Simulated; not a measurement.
# S8Cr8, a composed functional: a self-consistent calculation at fixed positions

Program: an electronic-structure code (development build), plane waves with its own PAW datasets. The cell is a slab in vacuum. It was generated, and needn't be a real material.

## Input

Lengths are in Å, energies in eV and positions fractional. Keys for the starting density, mixing and convergence are left out.

```yaml
crystal:
  lattice:
    - [6.185572, 0.0, 0.0]
    - [0.113417, -5.941088, 0.0]
    - [0.0, 0.0, 22.40043637]
  atoms:
    - { symbol: S, position: [0.60434, 0.26346, 0.37956045] }
    - { symbol: S, position: [0.07164, 0.298884, 0.45726347] }
    - { symbol: S, position: [0.562032, 0.277656, 0.53668457] }
    - { symbol: S, position: [0.071768, 0.320234, 0.62054311] }
    - { symbol: S, position: [0.923232, 0.756121, 0.38097236] }
    - { symbol: S, position: [0.412502, 0.76401, 0.46231863] }
    - { symbol: S, position: [0.899912, 0.785336, 0.53508176] }
    - { symbol: S, position: [0.40289, 0.801171, 0.61786515] }
    - { symbol: Cr, position: [0.248733, 0.013685, 0.37945689] }
    - { symbol: Cr, position: [0.749936, 0.034706, 0.45344104] }
    - { symbol: Cr, position: [0.26357, 0.042486, 0.53749318] }
    - { symbol: Cr, position: [0.740391, 0.043052, 0.61734559] }
    - { symbol: Cr, position: [0.261503, 0.48364, 0.38010882] }
    - { symbol: Cr, position: [0.755722, 0.533639, 0.46497407] }
    - { symbol: Cr, position: [0.223971, 0.527467, 0.53874481] }
    - { symbol: Cr, position: [0.721572, 0.560976, 0.61587605] }
kpoints:
  mp_grid: { grid: [3, 3, 1], shift: [0.0, 0.0, 0.0] }
magnetization:
  spin_polarized: false
scf:
  occupations: { method: methfessel_paxton, width: 0.117 }
  lower_state_search: "off"
hamiltonian:
  pseudopotentials: { kind: paw }
  xc:
    exchange: { pbe: { weight: 1.0, kappa: 1.291, mu: 0.2024 } }
    correlation: pbe
efield:
  axis: 3
  dipole_correction: true
basis:
  ecutwfc: 420
```

## Result

- Free energy: -34202.0480 eV per cell, -2137.6280 eV per atom (its zero depends on the PAW datasets)
- Energy extrapolated to zero smearing: -34202.0453 eV per cell
- Valence electrons: 160
- k-points at the start of the run: 5
- Spin: not polarised

Electrons near each atom are the smooth valence density's integral over a sphere (radii in Å: S 1.32, Cr 1.40). The spheres may overlap, only waves up to 11 Å⁻¹ are summed, and the values aren't ionic charges.

| Atom | Electrons |
|---|---|
| S 1 | 5.29 |
| S 2 | 5.44 |
| S 3 | 5.41 |
| S 4 | 5.22 |
| S 5 | 5.24 |
| S 6 | 5.35 |
| S 7 | 5.41 |
| S 8 | 5.28 |
| Cr 9 | 12.88 |
| Cr 10 | 13.20 |
| Cr 11 | 13.16 |
| Cr 12 | 12.92 |
| Cr 13 | 13.03 |
| Cr 14 | 13.30 |
| Cr 15 | 13.23 |
| Cr 16 | 12.99 |

Long-wave Fourier components of the smooth valence density, as the integral over the cell of the density times exp(-iG·r), in electrons:

| h k l | d, Å | Re | Im |
|---|---|---|---|
| 0 0 1 | 22.400 | -135 | -1.25 |
| 0 0 2 | 11.200 | 73.5 | 1.42 |
| 0 0 3 | 7.467 | -8.79 | -0.35 |
| 1 0 0 | 6.184 | -1.80 | 0.39 |
| 1 0 1 | 5.961 | -15.0 | -2.20 |
| 1 0 -1 | 5.961 | 17.3 | 0.98 |
| 0 1 0 | 5.941 | -1.43 | -1.85 |
| 0 1 1 | 5.742 | -1.02 | 0.81 |
| 0 1 -1 | 5.742 | 4.11 | 1.96 |
| 0 0 4 | 5.600 | -29.5 | -1.04 |
| 1 0 2 | 5.414 | 19.6 | 3.43 |
| 1 0 -2 | 5.414 | -18.8 | -1.57 |
| 0 1 2 | 5.248 | 1.82 | 0.76 |
| 0 1 -2 | 5.248 | -5.54 | -1.31 |

This state isn't known to be the ground state. Spin polarisation was switched off, and a magnetic state may lie much lower.
